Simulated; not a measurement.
# TlPt, PBE: a self-consistent calculation at fixed positions

Program: an electronic-structure code (development build), plane waves with its own PAW datasets. The system is an isolated atom, molecule or cluster in a periodic box.

## Input

Lengths are in Å, energies in eV and positions fractional. Keys for the starting density, mixing and convergence are left out.

```yaml
crystal:
  lattice:
    - [11.974757, 0.0, 0.0]
    - [0.0, 11.160412, 0.0]
    - [0.0, 0.0, 13.911548]
  atoms:
    - { symbol: Tl, position: [0.472982293, 0.485558852, 0.412567327], spin: 1.0 }
    - { symbol: Pt, position: [0.527017707, 0.514441148, 0.587432673] }
kpoints:
  mp_grid: { grid: [1, 1, 1], shift: [0.0, 0.0, 0.0] }
magnetization:
  spin_polarized: true
scf:
  occupations: { method: fermi_dirac }
hamiltonian:
  pseudopotentials: { kind: paw }
  xc: pbe
basis:
  ecutwfc: 420
```

## Result

- Free energy: -23963.0594 eV per cell, -11981.5297 eV per atom (its zero depends on the PAW datasets)
- Energy extrapolated to zero smearing: -23962.9691 eV per cell
- Valence electrons: 31
- k-points at the start of the run: 1
- Spin: collinear
- Total spin moment of the cell: about 0.9 μB

Electrons near each atom are the smooth valence density's integral over a sphere (radii in Å: Tl 1.40, Pt 1.40). The spheres may overlap, only waves up to 11 Å⁻¹ are summed, and the values aren't ionic charges. The spin moments are the program's own, from other spheres that don't overlap.

| Atom | Electrons | Spin moment, μB |
|---|---|---|
| Tl 1 | 11.26 | 0.02 |
| Pt 2 | 16.73 | 0.45 |

Long-wave Fourier components of the smooth valence density, as its integral over the cell times exp(-iG·r), in electrons:

| h k l | d, Å | Re | Im |
|---|---|---|---|
| 0 0 1 | 13.912 | -25.6 | 2.80 |
| 1 0 0 | 11.975 | -29.4 | 0.89 |
| 0 1 0 | 11.160 | -29.5 | 0.47 |
| 1 0 1 | 9.076 | 21.7 | -3.47 |
| 1 0 -1 | 9.076 | 26.9 | 1.92 |
| 0 1 1 | 8.705 | 23.0 | -3.11 |
| 0 1 -1 | 8.705 | 25.8 | 2.29 |
| 1 1 0 | 8.164 | 27.5 | -1.32 |
| 1 -1 0 | 8.164 | 28.4 | -0.40 |
| 1 1 1 | 7.041 | -19.1 | 3.72 |
| 1 1 -1 | 7.041 | -26.6 | -1.43 |
| 1 -1 1 | 7.041 | -22.4 | 2.98 |
| 1 -1 -1 | 7.041 | -24.7 | -2.28 |
| 0 0 2 | 6.956 | 12.6 | -4.67 |

This state isn't known to be the ground state.
